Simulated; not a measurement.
# Al2Ag2Te4, r2SCAN: a self-consistent calculation at fixed positions

Program: an electronic-structure code (development build), plane waves with its own PAW datasets. The cell is disordered. It was generated, and needn't be a real material.

## Input

Lengths are in Å, energies in eV and positions fractional. Keys for the starting density, mixing and convergence are left out.

```yaml
crystal:
  lattice:
    - [5.920858, -2.025461, 0.055268]
    - [-0.691147, 6.61086, -0.550935]
    - [-0.759481, 0.489978, 6.540818]
  atoms:
    - { symbol: Al, position: [0.416064, 0.685443, 0.607254] }
    - { symbol: Al, position: [0.172582, 0.078373, 0.246192] }
    - { symbol: Ag, position: [0.095959, 0.49377, 0.089935] }
    - { symbol: Ag, position: [0.651785, 0.558831, 0.263176] }
    - { symbol: Te, position: [0.979768, 0.757727, 0.703968] }
    - { symbol: Te, position: [0.793592, 0.127382, 0.478189] }
    - { symbol: Te, position: [0.683985, 0.988761, 0.996586] }
    - { symbol: Te, position: [0.424239, 0.233533, 0.707469] }
kpoints:
  mp_grid: { grid: [3, 3, 3], shift: [0.0, 0.5, 0.0] }
magnetization:
  spin_polarized: false
scf:
  occupations: { method: fermi_dirac }
  lower_state_search: "off"
hamiltonian:
  pseudopotentials: { kind: paw }
  xc: r2scan
basis:
  ecutwfc: 500
```

## Result

- Free energy: -44263.9468 eV per cell, -5532.9934 eV per atom (its zero depends on the PAW datasets)
- Energy extrapolated to zero smearing: -44263.8641 eV per cell
- Valence electrons: 108
- k-points at the start of the run: 14
- Spin: not polarised

Electrons near each atom are the smooth valence density's integral over a sphere (radii in Å: Al 1.40, Ag 1.40, Te 1.40). The spheres may overlap, only waves up to 11 Å⁻¹ are summed, and the values aren't ionic charges.

| Atom | Electrons |
|---|---|
| Al 1 | 1.58 |
| Al 2 | 1.58 |
| Ag 3 | 17.79 |
| Ag 4 | 17.80 |
| Te 5 | 13.93 |
| Te 6 | 13.96 |
| Te 7 | 13.96 |
| Te 8 | 13.92 |

Long-wave Fourier components of the smooth valence density, as the integral over the cell of the density times exp(-iG·r), in electrons:

| h k l | d, Å | Re | Im |
|---|---|---|---|
| 0 0 1 | 6.543 | 4.05 | -1.90 |
| 0 1 0 | 6.045 | -6.52 | -2.52 |
| 1 0 0 | 5.628 | 3.00 | 22.4 |
| 1 -1 0 | 5.415 | -2.22 | 0.14 |
| 1 0 -1 | 4.584 | -8.84 | -8.97 |
| 0 1 -1 | 4.564 | -11.0 | -14.9 |
| 1 -1 -1 | 4.350 | -29.6 | 15.2 |
| 0 1 1 | 4.326 | -5.44 | 29.3 |
| 1 -1 1 | 4.014 | 6.91 | 14.2 |
| 1 0 1 | 4.008 | 15.5 | -5.64 |
| 1 1 0 | 3.455 | -10.0 | 26.3 |
| 1 -2 0 | 3.308 | -14.2 | 6.84 |
| 0 0 2 | 3.271 | -5.14 | -17.9 |
| 1 1 -1 | 3.210 | 4.76 | 10.5 |

This state isn't known to be the ground state.
